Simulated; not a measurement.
# AlCu2Mn, PBE: a self-consistent calculation at fixed positions

Program: an electronic-structure code (development build), plane waves with its own PAW datasets. The cell is a slab in vacuum. It was generated, and needn't be a real material.

## Input

Lengths are in Å, energies in eV and positions fractional. Keys for the starting density, mixing and convergence are left out.

```yaml
crystal:
  lattice:
    - [4.241239, 0.0, 0.0]
    - [2.138535, 3.65291, 0.0]
    - [0.0, 0.0, 16.323602]
  atoms:
    - { symbol: Al, position: [0.237818, 0.207121, 0.124389] }
    - { symbol: Cu, position: [0.564759, 0.531302, 0.183804] }
    - { symbol: Cu, position: [0.833037, 0.893765, 0.087364] }
    - { symbol: Mn, position: [0.511719, 0.572915, 0.030733] }
kpoints:
  mp_grid: { grid: [5, 5, 1], shift: [0.5, 0.0, 0.0] }
magnetization:
  spin_polarized: false
scf:
  occupations: { method: fermi_dirac, width: 0.1103 }
  lower_state_search: "off"
hamiltonian:
  pseudopotentials: { kind: paw }
  xc: pbe
basis:
  ecutwfc: 420
```

## Result

- Free energy: -17681.8905 eV per cell, -4420.4726 eV per atom (its zero depends on the PAW datasets)
- Energy extrapolated to zero smearing: -17681.6920 eV per cell
- Valence electrons: 56
- k-points at the start of the run: 13
- Spin: not polarised

Electrons near each atom are the smooth valence density's integral over a sphere (radii in Å: Al 1.40, Cu 1.40, Mn 1.40). The spheres may overlap, only waves up to 11 Å⁻¹ are summed, and the values aren't ionic charges.

| Atom | Electrons |
|---|---|
| Al 1 | 2.18 |
| Cu 2 | 18.34 |
| Cu 3 | 18.65 |
| Mn 4 | 14.14 |

Long-wave Fourier components of the smooth valence density, as its integral over the cell times exp(-iG·r), in electrons:

| h k l | d, Å | Re | Im |
|---|---|---|---|
| 0 0 1 | 16.324 | 40.2 | -31.8 |
| 0 0 2 | 8.162 | 9.18 | -37.5 |
| 0 0 3 | 5.441 | -8.01 | -20.5 |
| 0 0 4 | 4.081 | -3.72 | -5.65 |
| 1 1 0 | 3.676 | 19.6 | 0.58 |
| 1 0 0 | 3.660 | -17.9 | 19.8 |
| 0 1 0 | 3.653 | -13.0 | 17.0 |
| 1 1 1 | 3.586 | 10.9 | -8.13 |
| 1 1 -1 | 3.586 | 13.6 | 15.6 |
| 1 0 1 | 3.571 | 2.02 | 25.4 |
| 1 0 -1 | 3.571 | -22.5 | 3.03 |
| 0 1 1 | 3.565 | 2.72 | 23.2 |
| 0 1 -1 | 3.565 | -13.7 | 4.41 |
| 1 1 2 | 3.352 | 3.92 | -2.82 |

This state isn't known to be the ground state.
